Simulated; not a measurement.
# Mn4Sb4Co4, r2SCAN: a self-consistent calculation at fixed positions

Program: an electronic-structure code (development build), plane waves with its own PAW datasets. The cell is disordered. It was generated, and needn't be a real material.

## Input

Lengths are in Å, energies in eV and positions fractional. Keys for the starting density, mixing and convergence are left out.

```yaml
crystal:
  lattice:
    - [5.724836, 0.361235, -0.295231]
    - [-0.519583, 8.228494, -0.539718]
    - [0.458587, 0.808506, 5.835197]
  atoms:
    - { symbol: Mn, position: [0.49028, 0.541582, 0.640788] }
    - { symbol: Mn, position: [0.300365, 0.129636, 0.825776] }
    - { symbol: Mn, position: [0.994759, 0.508251, 0.53596] }
    - { symbol: Mn, position: [0.515707, 0.392499, 0.199643] }
    - { symbol: Sb, position: [0.625172, 0.885166, 0.6532] }
    - { symbol: Sb, position: [0.828816, 0.638431, 0.972452] }
    - { symbol: Sb, position: [0.125929, 0.833482, 0.642343] }
    - { symbol: Sb, position: [0.015498, 0.319388, 0.132188] }
    - { symbol: Co, position: [0.721534, 0.22259, 0.582305] }
    - { symbol: Co, position: [0.315037, 0.697978, 0.055583] }
    - { symbol: Co, position: [0.96275, 0.948113, 0.116412] }
    - { symbol: Co, position: [0.323748, 0.083577, 0.341334] }
kpoints:
  mp_grid: { grid: [3, 3, 3], shift: [0.5, 0.5, 0.0] }
magnetization:
  spin_polarized: false
scf:
  occupations: { method: cold, width: 0.0116 }
  lower_state_search: "off"
hamiltonian:
  pseudopotentials: { kind: paw }
  xc: r2scan
basis:
  ecutwfc: 500
```

## Result

- Free energy: -62113.2236 eV per cell, -5176.1020 eV per atom (its zero depends on the PAW datasets)
- Energy extrapolated to zero smearing: -62113.2234 eV per cell
- Valence electrons: 188
- k-points at the start of the run: 14
- Spin: not polarised

Electrons near each atom are the smooth valence density's integral over a sphere (radii in Å: Mn 1.40, Sb 1.40, Co 1.39). The spheres may overlap, only waves up to 11 Å⁻¹ are summed, and the values aren't ionic charges.

| Atom | Electrons |
|---|---|
| Mn 1 | 13.91 |
| Mn 2 | 13.89 |
| Mn 3 | 13.91 |
| Mn 4 | 13.90 |
| Sb 5 | 13.05 |
| Sb 6 | 13.06 |
| Sb 7 | 13.06 |
| Sb 8 | 12.97 |
| Co 9 | 16.03 |
| Co 10 | 16.06 |
| Co 11 | 16.01 |
| Co 12 | 16.11 |

Long-wave Fourier components of the smooth valence density, as its integral over the cell times exp(-iG·r), in electrons:

| h k l | d, Å | Re | Im |
|---|---|---|---|
| 0 1 0 | 8.244 | 0.35 | 0.65 |
| 0 0 1 | 5.892 | -1.19 | 4.61 |
| 1 0 0 | 5.740 | 0.22 | -11.2 |
| 0 1 1 | 4.953 | -18.9 | 16.9 |
| 1 1 0 | 4.713 | 10.1 | -5.94 |
| 1 -1 0 | 4.709 | 0.96 | -23.0 |
| 0 1 -1 | 4.649 | 15.0 | 13.5 |
| 1 0 1 | 4.186 | 2.37 | -20.2 |
| 0 2 0 | 4.122 | 5.23 | -6.89 |
| 1 0 -1 | 4.041 | 24.0 | -1.58 |
| 1 1 1 | 3.807 | 4.17 | -12.3 |
| 1 -1 -1 | 3.695 | 27.2 | 14.0 |
| 1 -1 1 | 3.662 | 22.5 | -5.50 |
| 1 1 -1 | 3.566 | 6.08 | 2.65 |

This state isn't known to be the ground state.
